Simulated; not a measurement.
# F6W2, PBE: a self-consistent calculation at fixed positions

Program: an electronic-structure code (development build), plane waves with its own PAW datasets. The cell is a known structure type with other elements put in, then strained and with its atoms displaced. It was generated, and needn't be a real material.

## Input

Lengths are in Å, energies in eV and positions fractional. Keys for the starting density, mixing and convergence are left out.

```yaml
crystal:
  lattice:
    - [2.379041, -4.668236, 0.023874]
    - [2.359045, -1.697241, -4.354708]
    - [5.823408, 0.099128, 0.093847]
  atoms:
    - { symbol: F, position: [0.394893, 0.736497, 0.70646] }
    - { symbol: F, position: [0.111629, 0.399455, 0.755227] }
    - { symbol: F, position: [0.758416, 0.113277, 0.72386] }
    - { symbol: F, position: [0.5561, 0.238463, 0.3135] }
    - { symbol: F, position: [0.860541, 0.607198, 0.281992] }
    - { symbol: F, position: [0.234172, 0.915015, 0.235774] }
    - { symbol: W, position: [0.977062, 0.034485, 0.984637], spin: 1, spin_axis: [0.94398, -0.3297, 0.01415] }
    - { symbol: W, position: [0.487711, 0.509216, 0.49385], spin: 1, spin_axis: [-0.85794, -0.51352, -0.01536] }
kpoints:
  mp_grid: { grid: [4, 4, 4], shift: [0.0, 0.5, 0.5] }
magnetization:
  noncollinear: true
  spin_orbit: false
scf:
  occupations: { method: fermi_dirac }
hamiltonian:
  pseudopotentials: { kind: paw }
  xc: pbe
basis:
  ecutwfc: 420
```

## Result

- Free energy: -25616.5171 eV per cell, -3202.0646 eV per atom (its zero depends on the PAW datasets)
- Energy extrapolated to zero smearing: -25616.4898 eV per cell
- Valence electrons: 70
- k-points at the start of the run: 32
- Spin: spinor wavefunctions
- Total spin moment of the cell: about (-0.5, -4.3, 0.0) μB

Electrons near each atom are the smooth valence density's integral over a sphere (radii in Å: F 0.96, W 1.40). The spheres may overlap, only waves up to 11 Å⁻¹ are summed, and the values aren't ionic charges. The spin moments are the program's own, under a smooth weight round each atom that overlaps its neighbours', so an atom can show some of a neighbour's spin and they needn't add up to the total.

| Atom | Electrons | Spin moment (x, y, z), μB |
|---|---|---|
| F 1 | 6.81 | -0.17, -0.24, 0.00 |
| F 2 | 6.75 | -0.02, -0.24, 0.00 |
| F 3 | 6.73 | -0.01, -0.21, 0.00 |
| F 4 | 6.75 | -0.13, -0.20, 0.00 |
| F 5 | 6.72 | -0.11, -0.17, 0.00 |
| F 6 | 6.70 | -0.01, -0.19, 0.00 |
| W 7 | 12.13 | 0.99, -1.73, 0.01 |
| W 8 | 12.94 | -1.29, -1.00, -0.02 |

Long-wave Fourier components of the smooth valence density, as its integral over the cell times exp(-iG·r), in electrons:

| h k l | d, Å | Re | Im |
|---|---|---|---|
| 0 0 1 | 5.030 | -5.84 | 0.90 |
| 0 1 0 | 4.387 | -0.09 | -2.26 |
| 1 0 0 | 4.373 | -1.15 | -0.23 |
| 1 1 1 | 4.312 | -2.32 | 0.50 |
| 1 0 1 | 3.907 | 22.7 | 1.99 |
| 1 1 0 | 3.903 | 19.8 | -0.43 |
| 0 1 1 | 3.880 | 21.4 | -2.31 |
| 0 1 -1 | 2.929 | 11.7 | -0.62 |
| 1 0 -1 | 2.910 | 14.9 | -2.58 |
| 1 1 2 | 2.875 | 8.38 | -2.48 |
| 1 -1 0 | 2.646 | 0.82 | 1.99 |
| 2 1 1 | 2.619 | -3.91 | 0.36 |
| 1 2 1 | 2.617 | -3.48 | -2.61 |
| 1 1 -1 | 2.528 | -0.04 | -4.71 |

This state isn't known to be the ground state.
